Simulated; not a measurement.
# Ba2Ti2F4, BLYP: a self-consistent calculation at fixed positions

Program: an electronic-structure code (development build), plane waves with its own PAW datasets. The cell is a known structure type with other elements put in, at an estimated volume. It was generated, and needn't be a real material.

## Input

Lengths are in Å, energies in eV and positions fractional. Keys for the starting density, mixing and convergence are left out.

```yaml
crystal:
  lattice:
    - [4.312457, 0.0, 0.0]
    - [0.0, 3.95817, 0.0]
    - [0.0, 0.0, 8.26241]
  atoms:
    - { symbol: Ba, position: [0.25, 0.75, 0.849] }
    - { symbol: Ba, position: [0.75, 0.25, 0.151] }
    - { symbol: Ti, position: [0.25, 0.75, 0.414] }
    - { symbol: Ti, position: [0.75, 0.25, 0.586] }
    - { symbol: F, position: [0.25, 0.25, 0.5255] }
    - { symbol: F, position: [0.75, 0.75, 0.4745] }
    - { symbol: F, position: [0.25, 0.75, 0.1632] }
    - { symbol: F, position: [0.75, 0.25, 0.8368] }
kpoints:
  mp_grid: { grid: [4, 5, 2], shift: [0.5, 0.5, 0.5] }
magnetization:
  spin_polarized: false
scf:
  occupations: { method: fermi_dirac, width: 0.1059 }
  lower_state_search: "off"
hamiltonian:
  pseudopotentials: { kind: paw }
  xc: blyp
basis:
  ecutwfc: 420
```

## Result

- Free energy: -20194.6595 eV per cell, -2524.3324 eV per atom (its zero depends on the PAW datasets)
- Energy extrapolated to zero smearing: -20194.4800 eV per cell
- Valence electrons: 72
- k-points at the start of the run: 6
- Spin: not polarised

Electrons near each atom are the smooth valence density's integral over a sphere (radii in Å: Ba 1.40, Ti 1.40, F 0.96). The spheres may overlap, only waves up to 11 Å⁻¹ are summed, and the values aren't ionic charges.

| Atom | Electrons |
|---|---|
| Ba 1 | 7.48 |
| Ba 2 | 7.48 |
| Ti 3 | 10.96 |
| Ti 4 | 10.96 |
| F 5 | 6.75 |
| F 6 | 6.75 |
| F 7 | 6.72 |
| F 8 | 6.72 |

Long-wave Fourier components of the smooth valence density, as its integral over the cell times exp(-iG·r), in electrons:

| h k l | d, Å | Re | Im |
|---|---|---|---|
| 0 0 1 | 8.262 | -15.4 | 0.00 |
| 0 0 2 | 4.131 | 10.9 | 0.00 |
| 1 0 1 | 3.823 | -9.23 | 0.00 |
| 1 0 -1 | 3.823 | 9.23 | 0.00 |
| 0 1 1 | 3.570 | 12.9 | 0.00 |
| 0 1 -1 | 3.570 | -12.9 | 0.00 |
| 1 0 2 | 2.983 | 6.27 | 0.00 |
| 1 0 -2 | 2.983 | -6.27 | 0.00 |
| 1 1 0 | 2.916 | 21.0 | 0.00 |
| 1 -1 0 | 2.916 | -21.0 | 0.00 |
| 0 1 2 | 2.858 | -12.1 | 0.00 |
| 0 1 -2 | 2.858 | 12.1 | 0.00 |
| 0 0 3 | 2.754 | -24.1 | 0.00 |
| 1 1 1 | 2.750 | 7.19 | 0.00 |

This state isn't known to be the ground state.
